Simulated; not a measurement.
# K2Au2Ni2, PBE: a self-consistent calculation at fixed positions

Program: an electronic-structure code (development build), plane waves with its own PAW datasets. The cell is a known structure type with other elements put in, at an estimated volume. It was generated, and needn't be a real material.

## Input

Lengths are in Å, energies in eV and positions fractional. Keys for the starting density, mixing and convergence are left out.

```yaml
crystal:
  lattice:
    - [2.96789, 3.695738, 0.0]
    - [2.96789, -3.695738, 0.0]
    - [0.0, 0.0, -6.139163]
  atoms:
    - { symbol: K, position: [0.373, 0.627, 0.75] }
    - { symbol: K, position: [0.627, 0.373, 0.25] }
    - { symbol: Au, position: [0.0, 0.0, 0.0] }
    - { symbol: Au, position: [0.0, 0.0, 0.5] }
    - { symbol: Ni, position: [0.792, 0.208, 0.75] }
    - { symbol: Ni, position: [0.208, 0.792, 0.25] }
kpoints:
  mp_grid: { grid: [4, 4, 3], shift: [0.5, 0.5, 0.5] }
magnetization:
  spin_polarized: false
scf:
  occupations: { method: fermi_dirac }
  lower_state_search: "off"
hamiltonian:
  pseudopotentials: { kind: paw }
  xc: pbe
basis:
  ecutwfc: 420
```

## Result

- Free energy: -41048.8511 eV per cell, -6841.4752 eV per atom (its zero depends on the PAW datasets)
- Energy extrapolated to zero smearing: -41048.7791 eV per cell
- Valence electrons: 92
- k-points at the start of the run: 12
- Spin: not polarised

Electrons near each atom are the smooth valence density's integral over a sphere (radii in Å: K 1.40, Au 1.40, Ni 1.38). The spheres may overlap, only waves up to 11 Å⁻¹ are summed, and the values aren't ionic charges.

| Atom | Electrons |
|---|---|
| K 1 | 7.92 |
| K 2 | 7.92 |
| Au 3 | 18.15 |
| Au 4 | 18.15 |
| Ni 5 | 18.03 |
| Ni 6 | 18.03 |

Long-wave Fourier components of the smooth valence density, as its integral over the cell times exp(-iG·r), in electrons:

| h k l | d, Å | Re | Im |
|---|---|---|---|
| 0 1 0 | 4.628 | 29.7 | 0.00 |
| 1 0 0 | 4.628 | 29.7 | 0.00 |
| 1 -1 0 | 3.696 | 1.40 | 0.00 |
| 0 1 1 | 3.696 | 20.1 | 0.00 |
| 0 1 -1 | 3.696 | -20.1 | 0.00 |
| 1 0 1 | 3.696 | -20.1 | 0.00 |
| 1 0 -1 | 3.696 | 20.1 | 0.00 |
| 1 -1 1 | 3.166 | -24.8 | 0.00 |
| 1 -1 -1 | 3.166 | 24.8 | 0.00 |
| 0 0 2 | 3.070 | -14.1 | 0.00 |
| 1 1 0 | 2.968 | 59.9 | 0.00 |
| 0 1 2 | 2.558 | 19.3 | 0.00 |
| 0 1 -2 | 2.558 | 19.3 | 0.00 |
| 1 0 2 | 2.558 | 19.3 | 0.00 |

This state isn't known to be the ground state.
